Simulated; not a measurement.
# Sn8Br2Li2, PBE: a self-consistent calculation at fixed positions

Program: an electronic-structure code (development build), plane waves with its own PAW datasets. The cell is a known structure type with other elements put in, then strained and with its atoms displaced. It was generated, and needn't be a real material.

## Input

Lengths are in Å, energies in eV and positions fractional. Keys for the starting density, mixing and convergence are left out.

```yaml
crystal:
  lattice:
    - [-0.094425, 6.837548, 0.303205]
    - [6.974237, -0.094425, -0.102319]
    - [3.526147, 3.116001, -6.116993]
  atoms:
    - { symbol: Sn, position: [0.686105, 0.513029, 0.257291] }
    - { symbol: Sn, position: [0.54022, 0.02325, 0.245158] }
    - { symbol: Sn, position: [0.006667, 0.196239, 0.281971] }
    - { symbol: Sn, position: [0.218546, 0.717173, 0.273684] }
    - { symbol: Sn, position: [0.77182, 0.293155, 0.738181] }
    - { symbol: Sn, position: [0.992367, 0.790021, 0.724065] }
    - { symbol: Sn, position: [0.496298, 0.00537, 0.723442] }
    - { symbol: Sn, position: [0.2993, 0.465789, 0.734961] }
    - { symbol: Br, position: [0.272165, 0.241024, 0.526255] }
    - { symbol: Br, position: [0.769078, 0.768946, 0.486121] }
    - { symbol: Li, position: [0.985023, 0.983659, 0.992159] }
    - { symbol: Li, position: [0.510952, 0.488697, 0.018343] }
kpoints:
  mp_grid: { grid: [3, 3, 3], shift: [0.5, 0.5, 0.5] }
magnetization:
  spin_polarized: false
scf:
  occupations: { method: fermi_dirac }
  lower_state_search: "off"
hamiltonian:
  pseudopotentials: { kind: paw }
  xc: pbe
basis:
  ecutwfc: 420
```

## Result

- Free energy: -54166.1539 eV per cell, -4513.8462 eV per atom (its zero depends on the PAW datasets)
- Energy extrapolated to zero smearing: -54166.0292 eV per cell
- Valence electrons: 132
- k-points at the start of the run: 14
- Spin: not polarised

Electrons near each atom are the smooth valence density's integral over a sphere (radii in Å: Sn 1.40, Br 1.40, Li 1.40). The spheres may overlap, only waves up to 11 Å⁻¹ are summed, and the values aren't ionic charges.

| Atom | Electrons |
|---|---|
| Sn 1 | 12.18 |
| Sn 2 | 12.18 |
| Sn 3 | 12.13 |
| Sn 4 | 12.14 |
| Sn 5 | 12.20 |
| Sn 6 | 12.15 |
| Sn 7 | 12.21 |
| Sn 8 | 12.13 |
| Br 9 | 6.24 |
| Br 10 | 6.19 |
| Li 11 | 2.60 |
| Li 12 | 2.67 |

Long-wave Fourier components of the smooth valence density, as its integral over the cell times exp(-iG·r), in electrons:

| h k l | d, Å | Re | Im |
|---|---|---|---|
| 1 0 0 | 6.200 | -4.11 | 3.02 |
| 0 0 1 | 6.198 | -16.4 | 0.22 |
| 0 1 1 | 6.146 | 2.52 | -1.35 |
| 0 1 0 | 6.007 | 2.41 | -3.18 |
| 1 0 1 | 5.771 | -0.02 | 2.37 |
| 1 -1 0 | 4.938 | -11.8 | -2.69 |
| 1 1 1 | 4.813 | -17.4 | -5.99 |
| 1 -1 -1 | 4.023 | -6.50 | 0.10 |
| 1 1 0 | 3.880 | 4.27 | 6.18 |
| 1 1 2 | 3.728 | -3.26 | 2.99 |
| 1 -1 1 | 3.719 | 2.06 | -0.20 |
| 1 0 -1 | 3.675 | -3.85 | 1.13 |
| 0 1 2 | 3.597 | -0.07 | 0.95 |
| 0 1 -1 | 3.514 | -4.16 | 0.59 |

This state isn't known to be the ground state.
